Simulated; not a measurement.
# O2F3Si4, PBE: a self-consistent calculation at fixed positions

Program: an electronic-structure code (development build), plane waves with its own PAW datasets. The cell is a crystal's, with a point defect. It was generated, and needn't be a real material.

## Input

Lengths are in Å, energies in eV and positions fractional. Keys for the starting density, mixing and convergence are left out.

```yaml
crystal:
  lattice:
    - [4.280903, 3.813975, -0.080352]
    - [4.163453, -3.678781, -0.055627]
    - [0.707016, 0.025529, -4.417472]
  atoms:
    - { symbol: O, position: [0.394129, 0.396458, 0.696706] }
    - { symbol: O, position: [0.613496, 0.608254, 0.300037] }
    - { symbol: F, position: [0.859133, 0.495218, 0.802599] }
    - { symbol: F, position: [0.504012, 0.147689, 0.198883] }
    - { symbol: F, position: [0.149866, 0.500835, 0.19807] }
    - { symbol: Si, position: [0.301013, 0.702525, 0.49821] }
    - { symbol: Si, position: [0.701644, 0.298062, 0.502936] }
    - { symbol: Si, position: [0.219357, 0.225433, 0.992867] }
    - { symbol: Si, position: [0.784784, 0.791341, 0.023695] }
kpoints:
  mp_grid: { grid: [3, 4, 4], shift: [0.5, 0.0, 0.5] }
magnetization:
  spin_polarized: false
scf:
  occupations: { method: fermi_dirac }
  lower_state_search: "off"
hamiltonian:
  pseudopotentials: { kind: paw }
  xc: pbe
basis:
  ecutwfc: 420
```

## Result

- Free energy: -6101.8801 eV per cell, -677.9867 eV per atom (its zero depends on the PAW datasets)
- Energy extrapolated to zero smearing: -6101.8303 eV per cell
- Valence electrons: 49
- k-points at the start of the run: 24
- Spin: not polarised

Electrons near each atom are the smooth valence density's integral over a sphere (radii in Å: O 0.95, F 0.96, Si 1.40). The spheres may overlap, only waves up to 11 Å⁻¹ are summed, and the values aren't ionic charges.

| Atom | Electrons |
|---|---|
| O 1 | 5.84 |
| O 2 | 5.82 |
| F 3 | 6.69 |
| F 4 | 6.70 |
| F 5 | 6.72 |
| Si 6 | 3.34 |
| Si 7 | 3.40 |
| Si 8 | 3.78 |
| Si 9 | 3.42 |

Long-wave Fourier components of the smooth valence density, as its integral over the cell times exp(-iG·r), in electrons:

| h k l | d, Å | Re | Im |
|---|---|---|---|
| 1 0 0 | 5.650 | -7.46 | 0.17 |
| 0 1 0 | 5.483 | -17.9 | -5.26 |
| 0 0 1 | 4.405 | 2.68 | -6.05 |
| 1 1 0 | 4.157 | -8.13 | 5.15 |
| 1 -1 0 | 3.745 | -0.59 | -4.30 |
| 1 0 1 | 3.701 | 1.90 | 5.62 |
| 0 1 1 | 3.635 | 2.99 | -4.95 |
| 1 1 1 | 3.325 | -4.04 | 4.96 |
| 1 0 -1 | 3.284 | 6.50 | -5.42 |
| 0 1 -1 | 3.263 | -0.56 | 1.77 |
| 1 -1 1 | 2.862 | 0.83 | 1.48 |
| 1 -1 -1 | 2.845 | -6.44 | -3.83 |
| 2 0 0 | 2.825 | 1.53 | -0.12 |
| 1 1 -1 | 2.791 | -10.4 | -1.69 |

This state isn't known to be the ground state.
